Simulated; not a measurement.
# W6B5Co2, r2SCAN: a self-consistent calculation at fixed positions

Program: an electronic-structure code (development build), plane waves with its own PAW datasets. The cell is a crystal's, with a point defect. It was generated, and needn't be a real material.

## Input

Lengths are in Å, energies in eV and positions fractional. Keys for the starting density, mixing and convergence are left out.

```yaml
crystal:
  lattice:
    - [3.196137, -0.00301, 0.006037]
    - [1.602064, -4.36071, 0.008105]
    - [-0.020412, 0.012958, -10.98047]
  atoms:
    - { symbol: W, position: [0.191383, 0.573118, 0.897571] }
    - { symbol: W, position: [0.777965, 0.445262, 0.387842] }
    - { symbol: W, position: [0.794683, 0.394559, 0.09743] }
    - { symbol: W, position: [0.231205, 0.573537, 0.59922] }
    - { symbol: B, position: [0.087803, 0.808951, 0.387036] }
    - { symbol: B, position: [0.122124, 0.798366, 0.107782] }
    - { symbol: B, position: [0.869591, 0.183895, 0.62234] }
    - { symbol: W, position: [0.529369, 0.959818, 0.746212] }
    - { symbol: W, position: [0.490809, 0.023117, 0.250557] }
    - { symbol: B, position: [0.79053, 0.396896, 0.736614] }
    - { symbol: B, position: [0.211238, 0.57395, 0.254554] }
    - { symbol: Co, position: [0.484893, 0.023872, 0.991486] }
    - { symbol: Co, position: [0.474507, 0.02824, 0.503182] }
kpoints:
  mp_grid: { grid: [6, 4, 2], shift: [0.5, 0.0, 0.0] }
magnetization:
  spin_polarized: false
scf:
  occupations: { method: fermi_dirac }
  lower_state_search: "off"
hamiltonian:
  pseudopotentials: { kind: paw }
  xc: r2scan
basis:
  ecutwfc: 500
```

## Result

- Free energy: -73430.8388 eV per cell, -5648.5261 eV per atom (its zero depends on the PAW datasets)
- Energy extrapolated to zero smearing: -73430.7051 eV per cell
- Valence electrons: 133
- k-points at the start of the run: 24
- Spin: not polarised

Electrons near each atom are the smooth valence density's integral over a sphere (radii in Å: W 1.40, B 1.15, Co 1.39). The spheres may overlap, only waves up to 11 Å⁻¹ are summed, and the values aren't ionic charges.

| Atom | Electrons |
|---|---|
| W 1 | 12.38 |
| W 2 | 12.74 |
| W 3 | 12.57 |
| W 4 | 12.65 |
| B 5 | 3.23 |
| B 6 | 3.03 |
| B 7 | 3.44 |
| W 8 | 12.55 |
| W 9 | 12.64 |
| B 10 | 3.30 |
| B 11 | 3.30 |
| Co 12 | 17.04 |
| Co 13 | 17.28 |

Long-wave Fourier components of the smooth valence density, as its integral over the cell times exp(-iG·r), in electrons:

| h k l | d, Å | Re | Im |
|---|---|---|---|
| 0 0 1 | 10.980 | -2.07 | -0.92 |
| 0 0 2 | 5.490 | 16.8 | -1.31 |
| 0 1 0 | 4.359 | 11.8 | -2.74 |
| 0 1 -1 | 4.055 | 8.71 | -1.52 |
| 0 1 1 | 4.048 | -8.46 | 0.09 |
| 0 0 3 | 3.660 | 4.35 | 2.02 |
| 0 1 -2 | 3.418 | 8.53 | -2.95 |
| 0 1 2 | 3.410 | 1.43 | -6.01 |
| 1 1 0 | 3.003 | -28.3 | 2.27 |
| 1 0 0 | 2.999 | -29.0 | -2.70 |
| 1 1 -1 | 2.900 | 10.8 | 2.55 |
| 1 0 -1 | 2.895 | -9.09 | 1.86 |
| 1 1 1 | 2.893 | -12.3 | -0.80 |
| 1 0 1 | 2.891 | 11.8 | -0.83 |

This state isn't known to be the ground state.
